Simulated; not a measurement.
# Sr2Rh2Sn8, PBE: a self-consistent calculation at fixed positions

Program: an electronic-structure code (development build), plane waves with its own PAW datasets. The cell is a known structure type with other elements put in, at an estimated volume. It was generated, and needn't be a real material.

## Input

Lengths are in Å, energies in eV and positions fractional. Keys for the starting density, mixing and convergence are left out.

```yaml
crystal:
  lattice:
    - [0.0, 7.016965, 0.0]
    - [7.016965, 0.0, 0.0]
    - [3.508483, 3.508483, -6.052616]
  atoms:
    - { symbol: Sr, position: [0.0, 0.0, 0.0] }
    - { symbol: Sr, position: [0.5, 0.5, 0.0] }
    - { symbol: Rh, position: [0.25, 0.25, 0.5] }
    - { symbol: Rh, position: [0.75, 0.75, 0.5] }
    - { symbol: Sn, position: [0.70492, 0.52566, 0.26942] }
    - { symbol: Sn, position: [0.52566, 0.02566, 0.26942] }
    - { symbol: Sn, position: [0.02566, 0.20492, 0.26942] }
    - { symbol: Sn, position: [0.20492, 0.70492, 0.26942] }
    - { symbol: Sn, position: [0.79508, 0.29508, 0.73058] }
    - { symbol: Sn, position: [0.97434, 0.79508, 0.73058] }
    - { symbol: Sn, position: [0.47434, 0.97434, 0.73058] }
    - { symbol: Sn, position: [0.29508, 0.47434, 0.73058] }
kpoints:
  mp_grid: { grid: [3, 3, 3], shift: [0.0, 0.0, 0.5] }
magnetization:
  spin_polarized: false
scf:
  occupations: { method: fermi_dirac }
  lower_state_search: "off"
hamiltonian:
  pseudopotentials: { kind: paw }
  xc: pbe
basis:
  ecutwfc: 420
```

## Result

- Free energy: -68089.8728 eV per cell, -5674.1561 eV per atom (its zero depends on the PAW datasets)
- Energy extrapolated to zero smearing: -68089.7812 eV per cell
- Valence electrons: 166
- k-points at the start of the run: 6
- Spin: not polarised

Electrons near each atom are the smooth valence density's integral over a sphere (radii in Å: Sr 1.40, Rh 1.40, Sn 1.40). The spheres may overlap, only waves up to 11 Å⁻¹ are summed, and the values aren't ionic charges.

| Atom | Electrons |
|---|---|
| Sr 1 | 8.31 |
| Sr 2 | 8.31 |
| Rh 3 | 16.11 |
| Rh 4 | 16.11 |
| Sn 5 | 12.19 |
| Sn 6 | 12.19 |
| Sn 7 | 12.19 |
| Sn 8 | 12.19 |
| Sn 9 | 12.19 |
| Sn 10 | 12.19 |
| Sn 11 | 12.19 |
| Sn 12 | 12.19 |

Long-wave Fourier components of the smooth valence density, as its integral over the cell times exp(-iG·r), in electrons:

| h k l | d, Å | Re | Im |
|---|---|---|---|
| 0 0 1 | 6.053 | -25.9 | 0.00 |
| 1 1 1 | 4.962 | 17.5 | 0.00 |
| 1 -1 0 | 4.962 | 17.5 | 0.00 |
| 1 1 2 | 3.837 | -10.9 | 0.00 |
| 1 -1 1 | 3.837 | -10.9 | 0.00 |
| 1 -1 -1 | 3.837 | -10.9 | 0.00 |
| 1 1 0 | 3.837 | -10.9 | 0.00 |
| 0 2 1 | 3.509 | 3.55 | 0.00 |
| 2 0 1 | 3.509 | 3.55 | 0.00 |
| 1 2 1 | 3.038 | 33.3 | 0.00 |
| 1 2 2 | 3.038 | 33.3 | 0.00 |
| 1 -2 0 | 3.038 | -33.3 | 0.00 |
| 1 -2 -1 | 3.038 | -33.3 | 0.00 |
| 2 1 1 | 3.038 | -33.3 | 0.00 |

This state isn't known to be the ground state.
